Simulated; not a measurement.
# U2Mn4, PBE: a self-consistent calculation at fixed positions

Program: an electronic-structure code (development build), plane waves with its own PAW datasets. The cell matches entry 1522356 of the Crystallography Open Database, at 1.018 times its volume per atom.

## Input

Lengths are in Å, energies in eV and positions fractional. Keys for the starting density, mixing and convergence are left out.

```yaml
crystal:
  lattice:
    - [-2.42208969, 2.63908856, 3.61178667]
    - [2.42208969, -2.63908856, 3.61178667]
    - [2.42208969, 2.63908856, -3.61178667]
  atoms:
    - { symbol: U, position: [0.3845, 0.1345, 0.25], spin: 2.0 }
    - { symbol: U, position: [0.6155, 0.8655, 0.75], spin: 2.0 }
    - { symbol: Mn, position: [0.0, 0.0, 0.5], spin: 4.5 }
    - { symbol: Mn, position: [0.0, 0.5, 0.0], spin: 4.5 }
    - { symbol: Mn, position: [0.5, 0.5, 0.0], spin: 4.5 }
    - { symbol: Mn, position: [0.0, 0.5, 0.5], spin: 4.5 }
kpoints:
  mp_grid: { grid: [4, 5, 5], shift: [0.5, 0.5, 0.5] }
magnetization:
  spin_polarized: true
scf:
  occupations: { method: fermi_dirac, width: 0.0459 }
hamiltonian:
  pseudopotentials: { kind: paw }
  xc: pbe
basis:
  ecutwfc: 420
```

## Result

- Free energy: -43776.4504 eV per cell, -7296.0751 eV per atom (its zero depends on the PAW datasets)
- Energy extrapolated to zero smearing: -43776.4117 eV per cell
- Valence electrons: 88
- k-points at the start of the run: 50
- Spin: collinear
- Total spin moment of the cell: about 3.3 μB

Electrons near each atom are the smooth valence density's integral over a sphere (radii in Å: U 1.40, Mn 1.40). The spheres may overlap, only waves up to 11 Å⁻¹ are summed, and the values aren't ionic charges. The spin moments are the program's own, from other spheres that don't overlap.

| Atom | Electrons | Spin moment, μB |
|---|---|---|
| U 1 | 11.20 | -1.31 |
| U 2 | 11.20 | -1.31 |
| Mn 3 | 14.91 | 1.49 |
| Mn 4 | 14.91 | 1.48 |
| Mn 5 | 14.89 | 1.68 |
| Mn 6 | 14.89 | 1.70 |

Long-wave Fourier components of the smooth valence density, as the integral over the cell of the density times exp(-iG·r), in electrons:

| h k l | d, Å | Re | Im |
|---|---|---|---|
| 0 1 -1 | 4.262 | -11.9 | 0.00 |
| 1 0 0 | 4.262 | 11.9 | 0.00 |
| 0 1 0 | 4.023 | -13.5 | 0.00 |
| 1 0 -1 | 4.023 | -13.5 | 0.00 |
| 1 1 -1 | 3.612 | -1.78 | 0.00 |
| 1 -1 1 | 2.639 | -8.54 | 0.00 |
| 0 2 -1 | 2.539 | 7.69 | 0.00 |
| 1 1 0 | 2.539 | -7.70 | 0.00 |
| 1 1 -2 | 2.539 | 7.70 | 0.00 |
| 2 0 -1 | 2.539 | -7.69 | 0.00 |
| 1 -1 -1 | 2.422 | 6.83 | 0.00 |
| 0 1 -2 | 2.207 | -20.0 | 0.00 |
| 1 0 1 | 2.207 | -20.0 | 0.00 |
| 1 -2 1 | 2.207 | -20.0 | 0.00 |

This state isn't known to be the ground state. An open f shell has many self-consistent states, and a run often ends in a higher one.
